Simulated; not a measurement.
# Au2PtSi2, a composed functional: a self-consistent calculation at fixed positions

Program: an electronic-structure code (development build), plane waves with its own PAW datasets. The cell is a known structure type with other elements put in, then strained and with its atoms displaced. It was generated, and needn't be a real material.

## Input

Lengths are in Å, energies in eV and positions fractional. Keys for the starting density, mixing and convergence are left out.

```yaml
crystal:
  lattice:
    - [0.004188, 4.169743, 0.066597]
    - [4.121977, 0.004188, 0.053048]
    - [1.999264, 2.006847, -5.014709]
  atoms:
    - { symbol: Au, position: [0.731032, 0.29242, 0.55373] }
    - { symbol: Au, position: [0.224708, 0.746991, 0.476148] }
    - { symbol: Pt, position: [0.034676, 0.957673, 0.018416] }
    - { symbol: Si, position: [0.434191, 0.431506, 0.21061] }
    - { symbol: Si, position: [0.658865, 0.627578, 0.788668] }
kpoints:
  mp_grid: { grid: [5, 5, 4], shift: [0.5, 0.5, 0.5] }
magnetization:
  spin_polarized: false
scf:
  occupations: { method: gaussian, width: 0.0708 }
  lower_state_search: "off"
hamiltonian:
  pseudopotentials: { kind: paw }
  xc: { exchange: r2scan, correlation: pbesol }
basis:
  ecutwfc: 500
```

## Result

- Free energy: -40185.0528 eV per cell, -8037.0106 eV per atom (its zero depends on the PAW datasets)
- Energy extrapolated to zero smearing: -40185.0484 eV per cell
- Valence electrons: 64
- k-points at the start of the run: 50
- Spin: not polarised

Electrons near each atom are the smooth valence density's integral over a sphere (radii in Å: Au 1.40, Pt 1.40, Si 1.40). The spheres may overlap, only waves up to 11 Å⁻¹ are summed, and the values aren't ionic charges.

| Atom | Electrons |
|---|---|
| Au 1 | 18.16 |
| Au 2 | 18.16 |
| Pt 3 | 16.76 |
| Si 4 | 3.70 |
| Si 5 | 3.99 |

Long-wave Fourier components of the smooth valence density, as its integral over the cell times exp(-iG·r), in electrons:

| h k l | d, Å | Re | Im |
|---|---|---|---|
| 0 0 1 | 5.071 | -14.4 | 1.16 |
| 1 0 0 | 3.899 | 10.8 | -1.98 |
| 0 1 0 | 3.852 | 5.81 | 4.53 |
| 1 0 1 | 3.813 | 2.33 | -3.79 |
| 0 1 1 | 3.784 | 20.5 | 0.19 |
| 1 1 1 | 2.933 | -8.56 | 0.02 |
| 1 -1 0 | 2.928 | -10.6 | -11.2 |
| 1 0 -1 | 2.667 | 14.7 | -0.06 |
| 0 1 -1 | 2.647 | 7.19 | 3.63 |
| 1 0 2 | 2.586 | 18.6 | -4.71 |
| 1 1 0 | 2.584 | 29.5 | 0.66 |
| 0 1 2 | 2.582 | -1.66 | 3.94 |
| 1 -1 -1 | 2.541 | 26.0 | 3.13 |
| 0 0 2 | 2.536 | 25.2 | -5.40 |

This state isn't known to be the ground state.
